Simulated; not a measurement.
# WBr6, a composed functional: a self-consistent calculation at fixed positions

Program: an electronic-structure code (development build), plane waves with its own PAW datasets. The cell is a known structure type with other elements put in, at an estimated volume. It was generated, and needn't be a real material.

## Input

Lengths are in Å, energies in eV and positions fractional. Keys for the starting density, mixing and convergence are left out.

```yaml
crystal:
  lattice:
    - [3.2393355, 5.61069015, 0.0]
    - [-3.2393355, 5.61069015, 0.0]
    - [-3.2393355, 1.87022603, 5.91678857]
  atoms:
    - { symbol: W, position: [0.0, 0.0, 0.0] }
    - { symbol: Br, position: [0.375, 0.84, 0.24] }
    - { symbol: Br, position: [0.785, 0.135, 0.24] }
    - { symbol: Br, position: [0.08, 0.545, 0.24] }
    - { symbol: Br, position: [0.625, 0.16, 0.76] }
    - { symbol: Br, position: [0.215, 0.865, 0.76] }
    - { symbol: Br, position: [0.92, 0.455, 0.76] }
kpoints:
  mp_grid: { grid: [4, 4, 3], shift: [0.0, 0.0, 0.5] }
magnetization:
  spin_polarized: false
scf:
  occupations: { method: fermi_dirac }
  lower_state_search: "off"
hamiltonian:
  pseudopotentials: { kind: paw }
  xc:
    exchange: { pbe: { weight: 1.0, kappa: 0.918, mu: 0.2112 } }
    correlation: { pbe: { weight: 1.0, beta: 0.0552 } }
basis:
  ecutwfc: 420
```

## Result

- Free energy: -27087.7005 eV per cell, -3869.6715 eV per atom (its zero depends on the PAW datasets)
- Energy extrapolated to zero smearing: -27087.6981 eV per cell
- Valence electrons: 56
- k-points at the start of the run: 26
- Spin: not polarised

Electrons near each atom are the smooth valence density's integral over a sphere (radii in Å: W 1.40, Br 1.40). The spheres may overlap, only waves up to 11 Å⁻¹ are summed, and the values aren't ionic charges.

| Atom | Electrons |
|---|---|
| W 1 | 12.67 |
| Br 2 | 6.15 |
| Br 3 | 6.15 |
| Br 4 | 6.15 |
| Br 5 | 6.15 |
| Br 6 | 6.15 |
| Br 7 | 6.15 |

Long-wave Fourier components of the smooth valence density, as its integral over the cell times exp(-iG·r), in electrons:

| h k l | d, Å | Re | Im |
|---|---|---|---|
| 0 0 1 | 5.917 | 13.6 | 0.00 |
| 0 1 1 | 5.350 | 15.0 | 0.00 |
| 1 0 0 | 5.350 | 15.0 | 0.00 |
| 1 1 0 | 5.350 | 15.0 | 0.00 |
| 1 1 1 | 4.742 | 12.6 | 0.00 |
| 0 1 0 | 4.742 | 12.6 | 0.00 |
| 1 0 -1 | 4.742 | 12.6 | 0.00 |
| 0 1 2 | 3.481 | 6.88 | 0.00 |
| 1 0 1 | 3.481 | 6.88 | 0.00 |
| 1 1 -1 | 3.481 | 6.88 | 0.00 |
| 1 -1 -1 | 3.239 | -1.25 | 0.00 |
| 1 2 1 | 3.239 | -1.25 | 0.00 |
| 2 1 0 | 3.239 | -1.25 | 0.00 |
| 0 1 -1 | 3.000 | 5.06 | 0.00 |

This state isn't known to be the ground state.
